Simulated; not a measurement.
# Tb2Ge2, PBE: a self-consistent calculation at fixed positions

Program: an electronic-structure code (development build), plane waves with its own PAW datasets. The cell is disordered. It was generated, and needn't be a real material.

## Input

Lengths are in Å, energies in eV and positions fractional. Keys for the starting density, mixing and convergence are left out.

```yaml
crystal:
  lattice:
    - [6.372551, -0.842078, -0.537017]
    - [0.089778, 5.60929, 0.351244]
    - [-0.729343, 1.246048, 5.155327]
  atoms:
    - { symbol: Tb, position: [0.165194, 0.51248, 0.825411] }
    - { symbol: Tb, position: [0.601328, 0.739971, 0.378554] }
    - { symbol: Ge, position: [0.522464, 0.131382, 0.739917] }
    - { symbol: Ge, position: [0.069265, 0.114163, 0.414483] }
kpoints:
  mp_grid: { grid: [3, 4, 4], shift: [0.0, 0.5, 0.0] }
magnetization:
  spin_polarized: false
scf:
  occupations: { method: fermi_dirac }
  lower_state_search: "off"
hamiltonian:
  pseudopotentials: { kind: paw }
  xc: pbe
basis:
  ecutwfc: 420
```

## Result

- Free energy: -28466.3766 eV per cell, -7116.5941 eV per atom (its zero depends on the PAW datasets)
- Energy extrapolated to zero smearing: -28465.4638 eV per cell
- Valence electrons: 66
- k-points at the start of the run: 24
- Spin: not polarised

Electrons near each atom are the smooth valence density's integral over a sphere (radii in Å: Tb 1.40, Ge 1.40). The spheres may overlap, only waves up to 11 Å⁻¹ are summed, and the values aren't ionic charges.

| Atom | Electrons |
|---|---|
| Tb 1 | 16.69 |
| Tb 2 | 16.70 |
| Ge 3 | 12.54 |
| Ge 4 | 12.53 |

Long-wave Fourier components of the smooth valence density, as its integral over the cell times exp(-iG·r), in electrons:

| h k l | d, Å | Re | Im |
|---|---|---|---|
| 1 0 0 | 6.245 | -5.91 | -7.93 |
| 0 1 0 | 5.372 | 1.04 | -0.25 |
| 0 0 1 | 4.996 | -15.2 | 8.91 |
| 1 0 -1 | 4.406 | -9.48 | -5.62 |
| 0 1 1 | 4.283 | -0.32 | -11.6 |
| 1 -1 0 | 4.182 | 3.11 | 18.5 |
| 1 -1 -1 | 3.989 | -24.5 | 22.5 |
| 1 1 0 | 3.971 | -15.3 | -0.14 |
| 1 0 1 | 3.538 | 14.6 | -9.24 |
| 0 1 -1 | 3.246 | -23.4 | 5.09 |
| 1 1 1 | 3.203 | -30.5 | 11.8 |
| 2 0 0 | 3.123 | 13.6 | -32.4 |
| 1 1 -1 | 3.022 | 27.8 | 26.4 |
| 2 0 -1 | 2.959 | -11.2 | 11.2 |

This state isn't known to be the ground state.
